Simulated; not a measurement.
# Sn2P4O8, revPBE: a self-consistent calculation at fixed positions

Program: an electronic-structure code (development build), plane waves with its own PAW datasets. The cell is a known structure type with other elements put in, at an estimated volume. It was generated, and needn't be a real material.

## Input

Lengths are in Å, energies in eV and positions fractional. Keys for the starting density, mixing and convergence are left out.

```yaml
crystal:
  lattice:
    - [6.143303, 0.0, 0.0]
    - [-2.848523, 6.042185, 0.0]
    - [-1.796867, -1.617241, 5.023464]
  atoms:
    - { symbol: Sn, position: [0.75, 0.8609, 0.143] }
    - { symbol: Sn, position: [0.25, 0.1391, 0.857] }
    - { symbol: P, position: [0.0, 0.5, 0.5] }
    - { symbol: P, position: [0.5, 0.0, 0.5] }
    - { symbol: P, position: [0.0, 0.5, 0.0] }
    - { symbol: P, position: [0.5, 0.5, 0.5] }
    - { symbol: O, position: [0.598, 0.282, 0.35] }
    - { symbol: O, position: [0.402, 0.718, 0.65] }
    - { symbol: O, position: [0.336, 0.5, 0.12] }
    - { symbol: O, position: [0.664, 0.5, 0.88] }
    - { symbol: O, position: [0.163, 0.85, 0.176] }
    - { symbol: O, position: [0.837, 0.15, 0.824] }
    - { symbol: O, position: [0.127, 0.274, 0.481] }
    - { symbol: O, position: [0.873, 0.726, 0.519] }
kpoints:
  mp_grid: { grid: [4, 3, 4], shift: [0.5, 0.0, 0.0] }
magnetization:
  spin_polarized: false
scf:
  occupations: { method: fermi_dirac }
  lower_state_search: "off"
hamiltonian:
  pseudopotentials: { kind: paw }
  xc: revpbe
basis:
  ecutwfc: 420
```

## Result

- Free energy: -19633.0178 eV per cell, -1402.3584 eV per atom (its zero depends on the PAW datasets)
- Energy extrapolated to zero smearing: -19632.9430 eV per cell
- Valence electrons: 96
- k-points at the start of the run: 24
- Spin: not polarised

Electrons near each atom are the smooth valence density's integral over a sphere (radii in Å: Sn 1.40, P 1.39, O 0.95). The spheres may overlap, only waves up to 11 Å⁻¹ are summed, and the values aren't ionic charges.

| Atom | Electrons |
|---|---|
| Sn 1 | 11.92 |
| Sn 2 | 11.92 |
| P 3 | 4.58 |
| P 4 | 4.51 |
| P 5 | 4.62 |
| P 6 | 4.71 |
| O 7 | 5.59 |
| O 8 | 5.59 |
| O 9 | 5.60 |
| O 10 | 5.60 |
| O 11 | 5.56 |
| O 12 | 5.56 |
| O 13 | 5.57 |
| O 14 | 5.57 |

Long-wave Fourier components of the smooth valence density, as its integral over the cell times exp(-iG·r), in electrons:

| h k l | d, Å | Re | Im |
|---|---|---|---|
| 0 1 0 | 5.752 | -0.65 | 0.00 |
| 1 -1 0 | 5.326 | 13.9 | 0.00 |
| 1 0 0 | 5.047 | -1.08 | 0.00 |
| 0 0 1 | 5.024 | 2.93 | 0.00 |
| 1 0 -1 | 4.669 | -4.15 | 0.00 |
| 0 1 -1 | 4.534 | -4.53 | 0.00 |
| 1 -1 -1 | 3.982 | 6.79 | 0.00 |
| 1 -1 1 | 3.396 | 7.67 | 0.00 |
| 1 1 -1 | 3.350 | -15.0 | 0.00 |
| 0 1 1 | 3.314 | 13.8 | 0.00 |
| 1 -2 0 | 3.302 | 4.17 | 0.00 |
| 1 1 0 | 3.105 | -3.57 | 0.00 |
| 1 0 1 | 2.989 | 4.05 | 0.00 |
| 2 -1 -1 | 2.967 | -27.3 | 0.00 |

This state isn't known to be the ground state.
